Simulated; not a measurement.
# Al4W4Cl15, PBE: a self-consistent calculation at fixed positions

Program: an electronic-structure code (development build), plane waves with its own PAW datasets. The cell is a crystal's, with a point defect. It was generated, and needn't be a real material.

## Input

Lengths are in Å, energies in eV and positions fractional. Keys for the starting density, mixing and convergence are left out.

```yaml
crystal:
  lattice:
    - [6.245842, 3.597799, 0.11835]
    - [6.348466, -3.760936, 0.154349]
    - [0.231095, 0.050734, -11.990882]
  atoms:
    - { symbol: Al, position: [0.254407, 0.274207, 0.25723] }
    - { symbol: Al, position: [0.255971, 0.259743, 0.752004] }
    - { symbol: Al, position: [0.730992, 0.75416, 0.244799] }
    - { symbol: Al, position: [0.743587, 0.751124, 0.74236] }
    - { symbol: W, position: [0.761954, 0.243307, 0.001567] }
    - { symbol: W, position: [0.784629, 0.243159, 0.508689] }
    - { symbol: W, position: [0.247705, 0.747847, 0.005737] }
    - { symbol: W, position: [0.216642, 0.776657, 0.49967] }
    - { symbol: Cl, position: [0.388658, 0.897881, 0.347842] }
    - { symbol: Cl, position: [0.413745, 0.900425, 0.844871] }
    - { symbol: Cl, position: [0.079922, 0.614714, 0.140799] }
    - { symbol: Cl, position: [0.10473, 0.601787, 0.649505] }
    - { symbol: Cl, position: [0.601297, 0.083425, 0.151848] }
    - { symbol: Cl, position: [0.598587, 0.114759, 0.653735] }
    - { symbol: Cl, position: [0.910495, 0.396455, 0.349029] }
    - { symbol: Cl, position: [0.907568, 0.401239, 0.848914] }
    - { symbol: Cl, position: [0.115443, 0.128857, 0.09919] }
    - { symbol: Cl, position: [0.123802, 0.115824, 0.600206] }
    - { symbol: Cl, position: [0.900396, 0.872236, 0.389035] }
    - { symbol: Cl, position: [0.884305, 0.902579, 0.882792] }
    - { symbol: Cl, position: [0.39615, 0.404014, 0.40051] }
    - { symbol: Cl, position: [0.595529, 0.603913, 0.104192] }
    - { symbol: Cl, position: [0.596068, 0.585416, 0.584447] }
kpoints:
  mp_grid: { grid: [3, 3, 2], shift: [0.0, 0.0, 0.0] }
magnetization:
  spin_polarized: false
scf:
  occupations: { method: fermi_dirac, width: 0.14 }
  lower_state_search: "off"
hamiltonian:
  pseudopotentials: { kind: paw }
  xc: pbe
basis:
  ecutwfc: 420
```

## Result

- Free energy: -59884.3338 eV per cell, -2603.6667 eV per atom (its zero depends on the PAW datasets)
- Energy extrapolated to zero smearing: -59883.6472 eV per cell
- Valence electrons: 173
- k-points at the start of the run: 10
- Spin: not polarised

Electrons near each atom are the smooth valence density's integral over a sphere (radii in Å: Al 1.40, W 1.40, Cl 1.28). The spheres may overlap, only waves up to 11 Å⁻¹ are summed, and the values aren't ionic charges.

| Atom | Electrons |
|---|---|
| Al 1 | 1.90 |
| Al 2 | 1.89 |
| Al 3 | 1.98 |
| Al 4 | 1.89 |
| W 5 | 11.99 |
| W 6 | 12.18 |
| W 7 | 12.00 |
| W 8 | 12.17 |
| Cl 9 | 6.23 |
| Cl 10 | 6.22 |
| Cl 11 | 6.25 |
| Cl 12 | 6.24 |
| Cl 13 | 6.24 |
| Cl 14 | 6.23 |
| Cl 15 | 6.24 |
| Cl 16 | 6.22 |
| Cl 17 | 6.21 |
| Cl 18 | 6.31 |
| Cl 19 | 6.27 |
| Cl 20 | 6.22 |
| Cl 21 | 6.23 |
| Cl 22 | 6.27 |
| Cl 23 | 6.30 |

Long-wave Fourier components of the smooth valence density, as its integral over the cell times exp(-iG·r), in electrons:

| h k l | d, Å | Re | Im |
|---|---|---|---|
| 0 0 1 | 11.993 | -5.86 | -3.91 |
| 0 1 0 | 6.428 | 5.68 | 3.13 |
| 1 1 0 | 6.297 | 33.0 | -6.67 |
| 1 0 0 | 6.279 | 9.73 | 2.35 |
| 0 0 2 | 5.996 | 35.6 | -7.25 |
| 0 1 -1 | 5.686 | 1.99 | -0.21 |
| 0 1 1 | 5.645 | 3.65 | 5.87 |
| 1 1 -1 | 5.580 | -4.70 | -2.52 |
| 1 0 1 | 5.577 | -2.62 | 6.14 |
| 1 1 1 | 5.570 | -1.35 | -2.94 |
| 1 0 -1 | 5.548 | 2.95 | 1.58 |
| 0 1 -2 | 4.404 | 5.07 | -4.05 |
| 0 1 2 | 4.366 | -4.34 | 4.07 |
| 1 0 2 | 4.350 | 2.19 | 3.64 |

This state isn't known to be the ground state.
